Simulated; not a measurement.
# Te4Os2Sc12, PBE: a self-consistent calculation at fixed positions

Program: an electronic-structure code (development build), plane waves with its own PAW datasets. The cell is strained, with displaced atoms. It was generated, and needn't be a real material.

## Input

Lengths are in Å, energies in eV and positions fractional. Keys for the starting density, mixing and convergence are left out.

```yaml
crystal:
  lattice:
    - [7.205903, -0.047809, 0.170427]
    - [-3.644355, 6.46999, -0.029319]
    - [0.172684, 0.065395, 7.66693]
  atoms:
    - { symbol: Te, position: [0.3342, 0.649164, 0.002319] }
    - { symbol: Te, position: [0.336643, 0.686616, 0.500365] }
    - { symbol: Te, position: [0.640834, 0.33653, 0.996758] }
    - { symbol: Te, position: [0.646523, 0.331862, 0.485778] }
    - { symbol: Os, position: [0.982099, 0.990332, 0.24555] }
    - { symbol: Os, position: [0.007034, 0.004411, 0.741351] }
    - { symbol: Sc, position: [0.63515, 0.010962, 0.228402] }
    - { symbol: Sc, position: [0.592384, 0.998375, 0.747407] }
    - { symbol: Sc, position: [0.429469, 0.405698, 0.244445] }
    - { symbol: Sc, position: [0.374747, 0.412831, 0.76461] }
    - { symbol: Sc, position: [0.005338, 0.617062, 0.250064] }
    - { symbol: Sc, position: [0.014199, 0.593719, 0.749721] }
    - { symbol: Sc, position: [0.231009, 0.98889, 0.016471] }
    - { symbol: Sc, position: [0.214616, 0.002908, 0.486755] }
    - { symbol: Sc, position: [0.751279, 0.771475, 0.013622] }
    - { symbol: Sc, position: [0.764622, 0.772434, 0.536546] }
    - { symbol: Sc, position: [0.023097, 0.264538, 0.994771] }
    - { symbol: Sc, position: [0.011474, 0.253455, 0.504911] }
kpoints:
  mp_grid: { grid: [3, 3, 3], shift: [0.0, 0.5, 0.0] }
magnetization:
  spin_polarized: false
scf:
  occupations: { method: fermi_dirac, width: 0.0301 }
  lower_state_search: "off"
hamiltonian:
  pseudopotentials: { kind: paw }
  xc: pbe
basis:
  ecutwfc: 420
```

## Result

- Free energy: -76326.9183 eV per cell, -4240.3843 eV per atom (its zero depends on the PAW datasets)
- Energy extrapolated to zero smearing: -76326.8930 eV per cell
- Valence electrons: 228
- k-points at the start of the run: 14
- Spin: not polarised

Electrons near each atom are the smooth valence density's integral over a sphere (radii in Å: Te 1.40, Os 1.40, Sc 1.40). The spheres may overlap, only waves up to 11 Å⁻¹ are summed, and the values aren't ionic charges.

| Atom | Electrons |
|---|---|
| Te 1 | 14.52 |
| Te 2 | 14.40 |
| Te 3 | 14.41 |
| Te 4 | 14.36 |
| Os 5 | 15.20 |
| Os 6 | 15.16 |
| Sc 7 | 9.73 |
| Sc 8 | 9.61 |
| Sc 9 | 9.79 |
| Sc 10 | 9.79 |
| Sc 11 | 9.66 |
| Sc 12 | 9.63 |
| Sc 13 | 9.93 |
| Sc 14 | 10.10 |
| Sc 15 | 10.02 |
| Sc 16 | 10.01 |
| Sc 17 | 9.91 |
| Sc 18 | 9.84 |

Long-wave Fourier components of the smooth valence density, as its integral over the cell times exp(-iG·r), in electrons:

| h k l | d, Å | Re | Im |
|---|---|---|---|
| 0 0 1 | 7.660 | 2.32 | -0.95 |
| 0 1 0 | 6.445 | 9.13 | 1.68 |
| 1 -1 0 | 6.322 | 15.5 | 2.68 |
| 1 0 0 | 6.250 | 9.18 | -2.57 |
| 0 1 1 | 4.975 | -4.09 | -2.85 |
| 1 0 1 | 4.962 | 0.67 | 0.57 |
| 1 -1 1 | 4.955 | -3.81 | 1.68 |
| 0 1 -1 | 4.889 | -3.72 | 0.83 |
| 1 -1 -1 | 4.801 | 7.28 | 3.26 |
| 1 0 -1 | 4.731 | -8.07 | -1.93 |
| 0 0 2 | 3.830 | 21.5 | -6.25 |
| 1 -2 0 | 3.712 | 35.5 | 4.47 |
| 1 1 0 | 3.668 | 34.6 | 10.6 |
| 2 -1 0 | 3.600 | 30.6 | 1.81 |

This state isn't known to be the ground state.
